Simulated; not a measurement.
# Sr2Ni2S4, r2SCAN with spin-orbit coupling: a self-consistent calculation at fixed positions

Program: an electronic-structure code (development build), plane waves with its own PAW datasets. The cell is a known structure type with other elements put in, at an estimated volume. It was generated, and needn't be a real material.

## Input

Lengths are in Å, energies in eV and positions fractional. Keys for the starting density, mixing and convergence are left out.

```yaml
crystal:
  lattice:
    - [4.173421, 0.0, 0.0]
    - [0.0, 4.696299, 0.0]
    - [0.0, 0.0, 9.249683]
  atoms:
    - { symbol: Sr, position: [0.25, 0.75, 0.32245] }
    - { symbol: Sr, position: [0.75, 0.25, 0.67755] }
    - { symbol: Ni, position: [0.75, 0.25, 0.0906], spin: 2, spin_axis: [0.0, 0.0, 1.0] }
    - { symbol: Ni, position: [0.25, 0.75, 0.9094], spin: -2, spin_axis: [0.0, 0.0, 1.0] }
    - { symbol: S, position: [0.75, 0.75, 0.0557] }
    - { symbol: S, position: [0.25, 0.25, 0.9443] }
    - { symbol: S, position: [0.75, 0.25, 0.3473] }
    - { symbol: S, position: [0.25, 0.75, 0.6527] }
kpoints:
  mp_grid: { grid: [4, 4, 2], shift: [0.0, 0.0, 0.0] }
magnetization:
  noncollinear: true
  spin_orbit: true
scf:
  occupations: { method: methfessel_paxton, width: 0.0198 }
hamiltonian:
  pseudopotentials: { kind: paw_fr }
  xc: r2scan
basis:
  ecutwfc: 500
```

## Result

- Free energy: -22421.5519 eV per cell, -2802.6940 eV per atom (its zero depends on the PAW datasets)
- Energy extrapolated to zero smearing: -22421.5519 eV per cell
- Valence electrons: 80
- k-points at the start of the run: 18
- Spin: spinor wavefunctions
- Total spin moment of the cell: about (0.0, 0.0, 0.0) μB

Electrons near each atom are the smooth valence density's integral over a sphere (radii in Å: Sr 1.40, Ni 1.38, S 1.32). The spheres may overlap, only waves up to 11 Å⁻¹ are summed, and the values aren't ionic charges. The spin moments are the program's own, under a smooth weight round each atom that overlaps its neighbours', so an atom can show some of a neighbour's spin and they needn't add up to the total.

| Atom | Electrons | Spin moment (x, y, z), μB |
|---|---|---|
| Sr 1 | 7.96 | 0.00, 0.00, -0.01 |
| Sr 2 | 7.96 | 0.00, 0.00, 0.01 |
| Ni 3 | 17.38 | 0.00, 0.00, 1.25 |
| Ni 4 | 17.38 | 0.00, 0.00, -1.25 |
| S 5 | 5.42 | 0.00, 0.00, -0.01 |
| S 6 | 5.42 | 0.00, 0.00, 0.01 |
| S 7 | 5.36 | 0.00, 0.00, 0.05 |
| S 8 | 5.36 | 0.00, 0.00, -0.05 |

Long-wave Fourier components of the smooth valence density, as its integral over the cell times exp(-iG·r), in electrons:

| h k l | d, Å | Re | Im |
|---|---|---|---|
| 0 0 1 | 9.250 | 25.3 | 0.00 |
| 0 0 2 | 4.625 | 8.48 | 0.00 |
| 0 1 1 | 4.188 | -9.16 | 0.00 |
| 0 1 -1 | 4.188 | 9.16 | 0.00 |
| 1 0 1 | 3.804 | 14.2 | 0.00 |
| 1 0 -1 | 3.804 | -14.2 | 0.00 |
| 0 1 2 | 3.295 | -23.8 | 0.00 |
| 0 1 -2 | 3.295 | 23.8 | 0.00 |
| 1 1 0 | 3.120 | 37.1 | 0.00 |
| 1 -1 0 | 3.120 | -37.1 | 0.00 |
| 1 0 2 | 3.098 | 30.7 | 0.00 |
| 1 0 -2 | 3.098 | -30.7 | 0.00 |
| 0 0 3 | 3.083 | 13.8 | 0.00 |
| 1 1 1 | 2.956 | 10.7 | 0.00 |

A later search on this cell and these settings reached a lower state, so the state above isn't the ground state.
